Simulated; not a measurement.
# Pr2Ni2Ga4, PBE: a self-consistent calculation at fixed positions

Program: an electronic-structure code (development build), plane waves with its own PAW datasets. The cell is a known structure type with other elements put in, at an estimated volume. It was generated, and needn't be a real material.

## Input

Lengths are in Å, energies in eV and positions fractional. Keys for the starting density, mixing and convergence are left out.

```yaml
crystal:
  lattice:
    - [4.15327215, 0.0, 0.0]
    - [2.07663657, -5.3038716, 0.0]
    - [0.0, 0.0, -7.12293681]
  atoms:
    - { symbol: Pr, position: [0.4421, 0.1158, 0.25], spin: 2.0 }
    - { symbol: Pr, position: [0.5579, 0.8842, 0.75], spin: 2.0 }
    - { symbol: Ni, position: [0.2814, 0.4372, 0.75], spin: 2.0 }
    - { symbol: Ni, position: [0.7186, 0.5628, 0.25], spin: 2.0 }
    - { symbol: Ga, position: [0.1608, 0.6784, 0.4432], spin: 0.0 }
    - { symbol: Ga, position: [0.8392, 0.3216, 0.9432], spin: 0.0 }
    - { symbol: Ga, position: [0.8392, 0.3216, 0.5568], spin: 0.0 }
    - { symbol: Ga, position: [0.1608, 0.6784, 0.0568], spin: 0.0 }
kpoints:
  mp_grid: { grid: [5, 4, 3], shift: [0.0, 0.5, 0.5] }
magnetization:
  spin_polarized: true
  magnetic_field: -81.97
scf:
  occupations: { method: fermi_dirac, width: 0.1277 }
hamiltonian:
  pseudopotentials: { kind: paw }
  xc: pbe
basis:
  ecutwfc: 420
```

## Result

- Free energy: -40685.4337 eV per cell, -5085.6792 eV per atom (its zero depends on the PAW datasets)
- Energy extrapolated to zero smearing: -40685.0622 eV per cell
- Valence electrons: 114
- k-points at the start of the run: 30 (the crystal's symmetry wasn't imposed)
- Spin: collinear
- Total spin moment of the cell: about -4.7 μB

Electrons near each atom are the smooth valence density's integral over a sphere (radii in Å: Pr 1.40, Ni 1.38, Ga 1.40). The spheres may overlap, only waves up to 11 Å⁻¹ are summed, and the values aren't ionic charges. The spin moments are the program's own, from other spheres that don't overlap.

| Atom | Electrons | Spin moment, μB |
|---|---|---|
| Pr 1 | 10.44 | -2.13 |
| Pr 2 | 10.44 | -2.13 |
| Ni 3 | 17.76 | 0.05 |
| Ni 4 | 17.76 | 0.05 |
| Ga 5 | 12.08 | 0.00 |
| Ga 6 | 12.08 | 0.00 |
| Ga 7 | 12.08 | 0.00 |
| Ga 8 | 12.08 | 0.00 |

Long-wave Fourier components of the smooth valence density, as the integral over the cell of the density times exp(-iG·r), in electrons:

| h k l | d, Å | Re | Im |
|---|---|---|---|
| 0 1 0 | 5.304 | -35.7 | 0.00 |
| 0 1 1 | 4.254 | 14.4 | 0.00 |
| 0 1 -1 | 4.254 | -14.4 | 0.00 |
| 1 1 0 | 3.867 | 1.83 | 0.00 |
| 1 0 0 | 3.867 | 1.83 | 0.00 |
| 0 0 2 | 3.562 | -13.3 | -0.01 |
| 1 1 1 | 3.399 | -12.2 | 0.00 |
| 1 1 -1 | 3.399 | 12.2 | 0.00 |
| 1 0 1 | 3.399 | 12.2 | 0.00 |
| 1 0 -1 | 3.399 | -12.2 | 0.00 |
| 0 1 2 | 2.957 | 4.98 | -0.01 |
| 0 1 -2 | 2.957 | 4.98 | 0.01 |
| 1 2 0 | 2.692 | -23.9 | 0.00 |
| 1 -1 0 | 2.692 | -23.9 | 0.00 |

This state isn't known to be the ground state. An open f shell has many self-consistent states, and a run often ends in a higher one.
